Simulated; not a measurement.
# Lu2Cl2O4H4, a composed functional: a self-consistent calculation at fixed positions

Program: an electronic-structure code (development build), plane waves with its own PAW datasets. The cell matches entry 4315699 of the Crystallography Open Database, at 1.028 times its volume per atom.

## Input

Lengths are in Å, energies in eV and positions fractional. Keys for the starting density, mixing and convergence are left out.

```yaml
crystal:
  lattice:
    - [6.240807, 0.0, 0.0]
    - [0.0, 3.545631, 0.0]
    - [-1.701869, 0.0, 6.388908]
  atoms:
    - { symbol: Lu, position: [0.27931, 0.25, 0.10637] }
    - { symbol: Lu, position: [0.72069, 0.75, 0.89363] }
    - { symbol: Cl, position: [0.2271, 0.75, 0.4222] }
    - { symbol: Cl, position: [0.7729, 0.25, 0.5778] }
    - { symbol: O, position: [0.1052, 0.75, 0.906] }
    - { symbol: O, position: [0.8948, 0.25, 0.094] }
    - { symbol: H, position: [0.131, 0.75, 0.7645] }
    - { symbol: H, position: [0.869, 0.25, 0.2355] }
    - { symbol: O, position: [0.5412, 0.75, 0.1582] }
    - { symbol: O, position: [0.4588, 0.25, 0.8418] }
    - { symbol: H, position: [0.6442, 0.75, 0.2996] }
    - { symbol: H, position: [0.3558, 0.25, 0.7004] }
kpoints:
  mp_grid: { grid: [3, 5, 3], shift: [0.0, 0.5, 0.0] }
magnetization:
  spin_polarized: false
scf:
  occupations: { method: fermi_dirac }
  lower_state_search: "off"
hamiltonian:
  pseudopotentials: { kind: paw }
  xc:
    exchange: { pbe: { weight: 1.0, kappa: 1.055, mu: 0.2616 } }
    correlation: lyp
basis:
  ecutwfc: 420
```

## Result

- Free energy: -34123.4099 eV per cell, -2843.6175 eV per atom (its zero depends on the PAW datasets)
- Energy extrapolated to zero smearing: -34123.4099 eV per cell
- Valence electrons: 92
- k-points at the start of the run: 15
- Spin: not polarised

Electrons near each atom are the smooth valence density's integral over a sphere (radii in Å: Lu 1.40, Cl 1.28, O 0.95, H 0.66). The spheres may overlap, only waves up to 11 Å⁻¹ are summed, and the values aren't ionic charges.

| Atom | Electrons |
|---|---|
| Lu 1 | 22.84 |
| Lu 2 | 22.84 |
| Cl 3 | 6.28 |
| Cl 4 | 6.28 |
| O 5 | 5.90 |
| O 6 | 5.90 |
| H 7 | 1.00 |
| H 8 | 1.00 |
| O 9 | 5.90 |
| O 10 | 5.90 |
| H 11 | 1.00 |
| H 12 | 1.00 |

Long-wave Fourier components of the smooth valence density, as its integral over the cell times exp(-iG·r), in electrons:

| h k l | d, Å | Re | Im |
|---|---|---|---|
| 0 0 1 | 6.389 | 39.8 | 0.00 |
| 1 0 0 | 6.030 | -8.29 | 0.00 |
| 1 0 -1 | 5.088 | 17.0 | 0.00 |
| 1 0 1 | 3.912 | -25.8 | 0.00 |
| 0 0 2 | 3.195 | 10.5 | 0.00 |
| 1 0 -2 | 3.182 | 25.7 | 0.00 |
| 0 1 1 | 3.100 | -15.5 | 0.00 |
| 0 1 -1 | 3.100 | 15.5 | 0.00 |
| 1 1 0 | 3.057 | -23.6 | 0.00 |
| 1 -1 0 | 3.057 | 23.6 | 0.00 |
| 2 0 -1 | 3.046 | -20.9 | 0.00 |
| 2 0 0 | 3.015 | -29.1 | 0.00 |
| 1 1 -1 | 2.909 | -20.2 | 0.00 |
| 1 -1 -1 | 2.909 | 20.2 | 0.00 |

This state isn't known to be the ground state.
